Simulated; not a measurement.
# Ba2Ge2Hf2, PBEsol with spin-orbit coupling: a self-consistent calculation at fixed positions

Program: an electronic-structure code (development build), plane waves with its own PAW datasets. The cell is a known structure type with other elements put in, at an estimated volume, with no exact symmetry. It was generated, and needn't be a real material.

## Input

Lengths are in Å, energies in eV and positions fractional. Keys for the starting density, mixing and convergence are left out.

```yaml
crystal:
  lattice:
    - [4.90037961, 0.05835381, 0.02020786]
    - [-2.39965341, 3.98352179, -0.14784041]
    - [0.04041572, -0.31808848, 8.79860038]
  atoms:
    - { symbol: Ba, position: [0.986046, 0.998734, 0.998894] }
    - { symbol: Ba, position: [0.998372, 0.998, 0.494408] }
    - { symbol: Ge, position: [0.358598, 0.678669, 0.757558] }
    - { symbol: Ge, position: [0.64057, 0.320983, 0.249391] }
    - { symbol: Hf, position: [0.336881, 0.655836, 0.255597] }
    - { symbol: Hf, position: [0.644391, 0.327158, 0.752201] }
kpoints:
  mp_grid: { grid: [4, 5, 2], shift: [0.5, 0.0, 0.0] }
magnetization:
  noncollinear: true
  spin_orbit: true
scf:
  occupations: { method: gaussian, width: 0.0104 }
hamiltonian:
  pseudopotentials: { kind: paw_fr }
  xc: pbesol
basis:
  ecutwfc: 420
```

## Result

- Free energy: -51473.5777 eV per cell, -8578.9296 eV per atom (its zero depends on the PAW datasets)
- Energy extrapolated to zero smearing: -51473.5776 eV per cell
- Valence electrons: 100
- k-points at the start of the run: 20
- Spin: spinor wavefunctions, with every site's spin moment under 0.01 μB

Electrons near each atom are the smooth valence density's integral over a sphere (radii in Å: Ba 1.40, Ge 1.40, Hf 1.40). The spheres may overlap, only waves up to 11 Å⁻¹ are summed, and the values aren't ionic charges.

| Atom | Electrons |
|---|---|
| Ba 1 | 7.44 |
| Ba 2 | 7.45 |
| Ge 3 | 13.07 |
| Ge 4 | 13.06 |
| Hf 5 | 23.94 |
| Hf 6 | 23.95 |

Long-wave Fourier components of the smooth valence density, as its integral over the cell times exp(-iG·r), in electrons:

| h k l | d, Å | Re | Im |
|---|---|---|---|
| 0 0 1 | 8.782 | 0.17 | -0.25 |
| 0 0 2 | 4.391 | -53.6 | 3.57 |
| 1 0 0 | 4.226 | -27.0 | -0.89 |
| 1 -1 0 | 4.133 | -15.8 | 0.32 |
| 0 1 0 | 4.004 | -19.9 | -1.01 |
| 1 0 -1 | 3.852 | 15.4 | 2.86 |
| 1 -1 1 | 3.806 | 16.0 | -0.02 |
| 1 0 1 | 3.767 | -15.5 | -1.19 |
| 0 1 -1 | 3.744 | -14.0 | -2.07 |
| 1 -1 -1 | 3.677 | -15.9 | -0.09 |
| 0 1 1 | 3.550 | 13.6 | 1.22 |
| 1 0 -2 | 3.090 | 38.2 | 2.70 |
| 1 -1 2 | 3.079 | 28.5 | -0.35 |
| 0 1 -2 | 3.068 | 35.0 | 2.11 |

This state isn't known to be the ground state.
